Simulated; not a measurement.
# GaMn3CPt2Cu6, r2SCAN +U: a self-consistent calculation at fixed positions

Program: an electronic-structure code (development build), plane waves with its own PAW datasets. The cell is a stack of two films. It was generated, and needn't be a real material.

## Input

Lengths are in Å, energies in eV and positions fractional. Keys for the starting density, mixing and convergence are left out.

```yaml
crystal:
  lattice:
    - [3.636029, -0.034057, 0.097511]
    - [-0.034057, 3.836204, 0.038568]
    - [0.300619, 0.118903, 11.713261]
  atoms:
    - { symbol: Ga, position: [0.010242, 0.827939, 0.274463] }
    - { symbol: Mn, position: [0.012104, 0.409329, 0.090252] }
    - { symbol: Mn, position: [0.489781, 0.889547, 0.107222] }
    - { symbol: Mn, position: [0.460024, 0.376124, 0.256775] }
    - { symbol: C, position: [0.473303, 0.32749, 0.080252] }
    - { symbol: Pt, position: [0.059706, 0.863569, 0.58297] }
    - { symbol: Pt, position: [0.06917, 0.870694, 0.879157] }
    - { symbol: Cu, position: [0.037051, 0.376016, 0.440727] }
    - { symbol: Cu, position: [0.988616, 0.369125, 0.74498] }
    - { symbol: Cu, position: [0.513664, 0.894462, 0.424681] }
    - { symbol: Cu, position: [0.549489, 0.863174, 0.72164] }
    - { symbol: Cu, position: [0.512685, 0.406169, 0.581503] }
    - { symbol: Cu, position: [0.584496, 0.330278, 0.881876] }
kpoints:
  mp_grid: { grid: [5, 5, 2], shift: [0.5, 0.5, 0.5] }
magnetization:
  spin_polarized: false
scf:
  occupations: { method: gaussian, width: 0.0533 }
  lower_state_search: "off"
hamiltonian:
  pseudopotentials: { kind: paw }
  xc: r2scan
  hubbard:
    projectors: atomic
    sites: [{ species: Cu, l: d, u: 5.56, j: 0.55 }]
basis:
  ecutwfc: 500
```

## Result

- Free energy: -80608.3969 eV per cell, -6200.6459 eV per atom (its zero depends on the PAW datasets)
- Energy extrapolated to zero smearing: -80608.3891 eV per cell
- Valence electrons: 212
- k-points at the start of the run: 25
- Spin: not polarised

Electrons near each atom are the smooth valence density's integral over a sphere (radii in Å: Ga 1.40, Mn 1.40, C 1.06, Pt 1.40, Cu 1.40). The spheres may overlap, only waves up to 11 Å⁻¹ are summed, and the values aren't ionic charges.

| Atom | Electrons |
|---|---|
| Ga 1 | 12.31 |
| Mn 2 | 15.30 |
| Mn 3 | 15.23 |
| Mn 4 | 14.75 |
| C 5 | 4.41 |
| Pt 6 | 17.30 |
| Pt 7 | 17.05 |
| Cu 8 | 18.84 |
| Cu 9 | 19.05 |
| Cu 10 | 18.86 |
| Cu 11 | 19.07 |
| Cu 12 | 18.94 |
| Cu 13 | 18.89 |

Eigenvalues of the Hubbard occupation matrices (for one spin):

- Cu 8 3d: 0.98 0.98 0.99 0.99 0.99
- Cu 9 3d: 0.98 0.99 0.99 0.99 1.00
- Cu 10 3d: 0.98 0.98 0.99 0.99 0.99
- Cu 11 3d: 0.97 0.99 0.99 0.99 1.00
- Cu 12 3d: 0.98 0.99 0.99 0.99 0.99
- Cu 13 3d: 0.98 0.98 0.99 0.99 1.00

Long-wave Fourier components of the smooth valence density, as its integral over the cell times exp(-iG·r), in electrons:

| h k l | d, Å | Re | Im |
|---|---|---|---|
| 0 0 1 | 11.699 | -18.2 | 18.2 |
| 0 0 2 | 5.849 | -5.44 | -0.05 |
| 0 0 3 | 3.900 | -19.4 | -12.5 |
| 0 1 0 | 3.835 | -8.51 | -5.12 |
| 0 1 1 | 3.667 | 3.43 | -6.58 |
| 1 0 0 | 3.632 | -9.60 | -2.75 |
| 0 1 -1 | 3.622 | -3.28 | -7.17 |
| 1 0 1 | 3.522 | -10.3 | 7.57 |
| 1 0 -1 | 3.418 | 12.2 | 1.96 |
| 0 1 2 | 3.239 | 3.83 | 1.11 |
| 0 1 -2 | 3.177 | -7.77 | -11.4 |
| 1 0 2 | 3.161 | -3.98 | 1.90 |
| 1 0 -2 | 3.015 | 3.38 | -13.0 |
| 0 0 4 | 2.925 | -14.3 | -0.38 |

This state isn't known to be the ground state.
